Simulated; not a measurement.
# Ge2Au2Y2, PBE: a self-consistent calculation at fixed positions

Program: an electronic-structure code (development build), plane waves with its own PAW datasets. The cell is strained, with displaced atoms. It was generated, and needn't be a real material.

## Input

Lengths are in Å, energies in eV and positions fractional. Keys for the starting density, mixing and convergence are left out.

```yaml
crystal:
  lattice:
    - [2.256409, 3.90914, 0.000582]
    - [-2.257949, 3.91003, -0.000777]
    - [0.002251, -0.000187, 7.486934]
  atoms:
    - { symbol: Ge, position: [0.312364, 0.467622, 0.812554] }
    - { symbol: Ge, position: [0.65734, 0.728825, 0.350389] }
    - { symbol: Au, position: [0.28233, 0.401361, 0.224286] }
    - { symbol: Au, position: [0.620906, 0.719258, 0.725834] }
    - { symbol: "Y", position: [0.002782, 0.954619, 0.022843] }
    - { symbol: "Y", position: [0.973031, 0.000469, 0.538252] }
kpoints:
  mp_grid: { grid: [5, 5, 3], shift: [0.0, 0.0, 0.0] }
magnetization:
  spin_polarized: false
scf:
  occupations: { method: fermi_dirac }
  lower_state_search: "off"
hamiltonian:
  pseudopotentials: { kind: paw }
  xc: pbe
basis:
  ecutwfc: 420
```

## Result

- Free energy: -42588.7867 eV per cell, -7098.1311 eV per atom (its zero depends on the PAW datasets)
- Energy extrapolated to zero smearing: -42588.7689 eV per cell
- Valence electrons: 88
- k-points at the start of the run: 38
- Spin: not polarised

Electrons near each atom are the smooth valence density's integral over a sphere (radii in Å: Ge 1.40, Au 1.40, Y 1.40). The spheres may overlap, only waves up to 11 Å⁻¹ are summed, and the values aren't ionic charges.

| Atom | Electrons |
|---|---|
| Ge 1 | 13.29 |
| Ge 2 | 13.00 |
| Au 3 | 17.92 |
| Au 4 | 18.06 |
| Y 5 | 9.00 |
| Y 6 | 8.95 |

Long-wave Fourier components of the smooth valence density, as the integral over the cell of the density times exp(-iG·r), in electrons:

| h k l | d, Å | Re | Im |
|---|---|---|---|
| 0 0 1 | 7.487 | -2.35 | 2.42 |
| 0 1 0 | 3.910 | -13.3 | 16.3 |
| 1 1 0 | 3.910 | -6.37 | 7.63 |
| 1 0 0 | 3.909 | -9.95 | -4.14 |
| 0 0 2 | 3.744 | -25.1 | 4.62 |
| 0 1 -1 | 3.467 | 5.01 | -8.74 |
| 1 0 1 | 3.466 | -2.79 | -18.7 |
| 1 1 -1 | 3.466 | -2.10 | 5.20 |
| 1 1 1 | 3.466 | 13.4 | 19.3 |
| 0 1 1 | 3.465 | -14.4 | -8.02 |
| 1 0 -1 | 3.464 | 8.96 | -8.18 |
| 0 1 -2 | 2.705 | 30.8 | 3.19 |
| 1 0 2 | 2.704 | 19.6 | -0.56 |
| 1 1 -2 | 2.704 | 18.1 | 2.39 |

This state isn't known to be the ground state.
